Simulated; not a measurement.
# Tl4O2, PBE with spin-orbit coupling: a self-consistent calculation at fixed positions

Program: an electronic-structure code (development build), plane waves with its own PAW datasets. The cell matches entry 1528007 of the Crystallography Open Database, at 0.961 times its volume per atom.

## Input

Lengths are in Å, energies in eV and positions fractional. Keys for the starting density, mixing and convergence are left out.

```yaml
crystal:
  lattice:
    - [1.73457524, 1.00145573, 12.4452616]
    - [-1.73457524, 1.00145573, 12.4452616]
    - [0.0, -2.00291146, 12.4452616]
  atoms:
    - { symbol: Tl, position: [0.29, 0.29, 0.29] }
    - { symbol: Tl, position: [0.71, 0.71, 0.71] }
    - { symbol: Tl, position: [0.123, 0.123, 0.123] }
    - { symbol: Tl, position: [0.877, 0.877, 0.877] }
    - { symbol: O, position: [0.417, 0.417, 0.417] }
    - { symbol: O, position: [0.583, 0.583, 0.583] }
kpoints:
  mp_grid: { grid: [6, 6, 6], shift: [0.0, 0.0, 0.0] }
magnetization:
  noncollinear: true
  spin_orbit: true
scf:
  occupations: { method: methfessel_paxton, width: 0.0567 }
hamiltonian:
  pseudopotentials: { kind: paw_fr }
  xc: pbe
basis:
  ecutwfc: 420
```

## Result

- Free energy: -47052.5447 eV per cell, -7842.0908 eV per atom (its zero depends on the PAW datasets)
- Energy extrapolated to zero smearing: -47052.5447 eV per cell
- Valence electrons: 64
- k-points at the start of the run: 32
- Spin: spinor wavefunctions, with every site's spin moment under 0.01 μB

Electrons near each atom are the smooth valence density's integral over a sphere (radii in Å: Tl 1.40, O 0.95). The spheres may overlap, only waves up to 11 Å⁻¹ are summed, and the values aren't ionic charges.

| Atom | Electrons |
|---|---|
| Tl 1 | 11.24 |
| Tl 2 | 11.24 |
| Tl 3 | 11.24 |
| Tl 4 | 11.24 |
| O 5 | 5.54 |
| O 6 | 5.54 |

Long-wave Fourier components of the smooth valence density, as its integral over the cell times exp(-iG·r), in electrons:

| h k l | d, Å | Re | Im |
|---|---|---|---|
| 1 1 1 | 12.445 | 0.04 | 0.00 |
| 2 2 2 | 6.223 | -14.2 | 0.00 |
| 3 3 3 | 4.148 | 0.42 | 0.00 |
| 4 4 4 | 3.111 | -19.2 | 0.00 |
| 0 0 1 | 2.995 | -1.36 | 0.00 |
| 0 1 0 | 2.995 | -1.36 | 0.00 |
| 1 0 0 | 2.995 | -1.36 | 0.00 |
| 1 0 1 | 2.966 | -7.18 | 0.00 |
| 0 1 1 | 2.966 | -7.18 | 0.00 |
| 1 1 0 | 2.966 | -7.18 | 0.00 |
| 1 1 2 | 2.860 | -10.4 | 0.00 |
| 2 1 1 | 2.860 | -10.4 | 0.00 |
| 1 2 1 | 2.860 | -10.4 | 0.00 |
| 2 1 2 | 2.787 | -14.3 | 0.00 |

This state isn't known to be the ground state.
